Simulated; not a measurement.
# F6Li2ZrI4Be2, PBE: a self-consistent calculation at fixed positions

Program: an electronic-structure code (development build), plane waves with its own PAW datasets. The cell is a stack of two films. It was generated, and needn't be a real material.

## Input

Lengths are in Å, energies in eV and positions fractional. Keys for the starting density, mixing and convergence are left out.

```yaml
crystal:
  lattice:
    - [5.564417, -0.007973, -0.158022]
    - [-2.772972, -6.289366, 0.085455]
    - [-0.259323, -0.009128, 8.910959]
  atoms:
    - { symbol: F, position: [0.097422, 0.629545, 0.086472] }
    - { symbol: F, position: [0.699551, 0.795242, 0.191964] }
    - { symbol: F, position: [0.275584, 0.959344, 0.275798] }
    - { symbol: F, position: [0.723429, 0.226596, 0.108219] }
    - { symbol: F, position: [0.317236, 0.39392, 0.223852] }
    - { symbol: F, position: [0.129083, 0.091334, 0.028989] }
    - { symbol: Li, position: [0.018164, 0.088453, 0.209928] }
    - { symbol: Li, position: [0.435985, 0.943006, 0.097361] }
    - { symbol: Zr, position: [0.712385, 0.483667, 0.161412] }
    - { symbol: I, position: [0.734965, 0.111206, 0.551699] }
    - { symbol: I, position: [0.463949, 0.548093, 0.434201] }
    - { symbol: I, position: [0.056213, 0.751404, 0.699742] }
    - { symbol: I, position: [0.363981, 0.339552, 0.913548] }
    - { symbol: Be, position: [0.81564, 0.819486, 0.486651] }
    - { symbol: Be, position: [0.320136, 0.817585, 0.495075] }
kpoints:
  mp_grid: { grid: [4, 3, 2], shift: [0.5, 0.5, 0.5] }
magnetization:
  spin_polarized: false
scf:
  occupations: { method: fermi_dirac, width: 0.0509 }
  lower_state_search: "off"
hamiltonian:
  pseudopotentials: { kind: paw }
  xc: pbe
basis:
  ecutwfc: 420
```

## Result

- Free energy: -39686.4869 eV per cell, -2645.7658 eV per atom (its zero depends on the PAW datasets)
- Energy extrapolated to zero smearing: -39686.4775 eV per cell
- Valence electrons: 132
- k-points at the start of the run: 12
- Spin: not polarised

Electrons near each atom are the smooth valence density's integral over a sphere (radii in Å: F 0.96, Li 1.40, Zr 1.40, I 1.40, Be 1.31). The spheres may overlap, only waves up to 11 Å⁻¹ are summed, and the values aren't ionic charges.

| Atom | Electrons |
|---|---|
| F 1 | 6.68 |
| F 2 | 6.71 |
| F 3 | 6.67 |
| F 4 | 6.79 |
| F 5 | 6.79 |
| F 6 | 6.78 |
| Li 7 | 3.54 |
| Li 8 | 3.04 |
| Zr 9 | 10.31 |
| I 10 | 15.17 |
| I 11 | 15.36 |
| I 12 | 15.13 |
| I 13 | 15.24 |
| Be 14 | 2.14 |
| Be 15 | 1.81 |

Long-wave Fourier components of the smooth valence density, as its integral over the cell times exp(-iG·r), in electrons:

| h k l | d, Å | Re | Im |
|---|---|---|---|
| 0 0 1 | 8.900 | 4.90 | -20.4 |
| 0 1 0 | 6.293 | -9.52 | -3.01 |
| 0 1 1 | 5.144 | -9.39 | -8.25 |
| 0 1 -1 | 5.133 | -4.16 | -22.0 |
| 1 0 0 | 5.090 | -9.97 | -5.38 |
| 1 -1 0 | 5.078 | 14.1 | -8.51 |
| 1 0 -1 | 4.520 | 1.67 | -29.3 |
| 1 -1 -1 | 4.516 | 3.38 | -8.46 |
| 0 0 2 | 4.450 | 5.62 | -23.2 |
| 1 0 1 | 4.323 | 11.4 | 1.25 |
| 1 -1 1 | 4.313 | 15.0 | -24.8 |
| 0 1 2 | 3.637 | 7.00 | -31.4 |
| 0 1 -2 | 3.630 | -7.33 | -6.91 |
| 1 0 -2 | 3.439 | -35.1 | 27.1 |

This state isn't known to be the ground state.
